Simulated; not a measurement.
# In12Ce, r2SCAN: a self-consistent calculation at fixed positions

Program: an electronic-structure code (development build), plane waves with its own PAW datasets. The system is an isolated atom, molecule or cluster in a periodic box.

## Input

Lengths are in Å, energies in eV and positions fractional. Keys for the starting density, mixing and convergence are left out.

```yaml
crystal:
  lattice:
    - [11.903287, 0.0, 0.0]
    - [0.0, 11.903287, 0.0]
    - [0.0, 0.0, 11.903287]
  atoms:
    - { symbol: In, position: [0.31009999, 0.31009999, 0.5] }
    - { symbol: In, position: [0.31009999, 0.5, 0.306867274] }
    - { symbol: In, position: [0.31009999, 0.5, 0.693132726] }
    - { symbol: In, position: [0.31009999, 0.68990001, 0.5] }
    - { symbol: In, position: [0.5, 0.31009999, 0.306867274] }
    - { symbol: In, position: [0.5, 0.31009999, 0.693132726] }
    - { symbol: In, position: [0.68990001, 0.31009999, 0.5] }
    - { symbol: In, position: [0.5, 0.68990001, 0.306867274] }
    - { symbol: In, position: [0.68990001, 0.5, 0.306867274] }
    - { symbol: Ce, position: [0.5, 0.5, 0.5], spin: 1 }
    - { symbol: In, position: [0.5, 0.68990001, 0.693132726] }
    - { symbol: In, position: [0.68990001, 0.5, 0.693132726] }
    - { symbol: In, position: [0.68990001, 0.68990001, 0.5] }
kpoints:
  mp_grid: { grid: [1, 1, 1], shift: [0.0, 0.0, 0.0] }
magnetization:
  spin_polarized: true
scf:
  occupations: { method: gaussian, width: 0.0203 }
hamiltonian:
  pseudopotentials: { kind: paw }
  xc: r2scan
total_charge: -1
basis:
  ecutwfc: 500
```

## Result

- Free energy: -73922.9438 eV per cell, -5686.3803 eV per atom (its zero depends on the PAW datasets)
- Energy extrapolated to zero smearing: -73922.9438 eV per cell
- Valence electrons: 169
- k-points at the start of the run: 1 (the crystal's symmetry wasn't imposed)
- Spin: collinear
- Total spin moment of the cell: about 7.0 μB

Electrons near each atom are the smooth valence density's integral over a sphere (radii in Å: In 1.40, Ce 1.40). The spheres may overlap, only waves up to 11 Å⁻¹ are summed, and the values aren't ionic charges. The spin moments are the program's own, from other spheres that don't overlap.

| Atom | Electrons | Spin moment, μB |
|---|---|---|
| In 1 | 11.35 | 0.12 |
| In 2 | 11.35 | 0.18 |
| In 3 | 11.35 | 0.18 |
| In 4 | 11.36 | 0.22 |
| In 5 | 11.35 | 0.18 |
| In 6 | 11.35 | 0.18 |
| In 7 | 11.36 | 0.22 |
| In 8 | 11.35 | 0.18 |
| In 9 | 11.35 | 0.18 |
| Ce 10 | 9.49 | 1.57 |
| In 11 | 11.35 | 0.18 |
| In 12 | 11.35 | 0.18 |
| In 13 | 11.35 | 0.12 |

Long-wave Fourier components of the smooth valence density, as its integral over the cell times exp(-iG·r), in electrons:

| h k l | d, Å | Re | Im |
|---|---|---|---|
| 0 0 1 | 11.903 | -96.0 | 0.00 |
| 0 1 0 | 11.903 | -97.9 | 0.00 |
| 1 0 0 | 11.903 | -97.9 | 0.00 |
| 0 1 1 | 8.417 | 50.9 | 0.00 |
| 0 1 -1 | 8.417 | 50.9 | 0.00 |
| 1 0 1 | 8.417 | 50.9 | 0.00 |
| 1 0 -1 | 8.417 | 50.9 | 0.00 |
| 1 1 0 | 8.417 | 52.2 | 0.00 |
| 1 -1 0 | 8.417 | 52.1 | 0.00 |
| 1 1 1 | 6.872 | -27.9 | 0.00 |
| 1 1 -1 | 6.872 | -27.9 | 0.00 |
| 1 -1 1 | 6.872 | -27.8 | 0.00 |
| 1 -1 -1 | 6.872 | -27.8 | 0.00 |
| 0 0 2 | 5.952 | -13.3 | 0.00 |

This state isn't known to be the ground state.
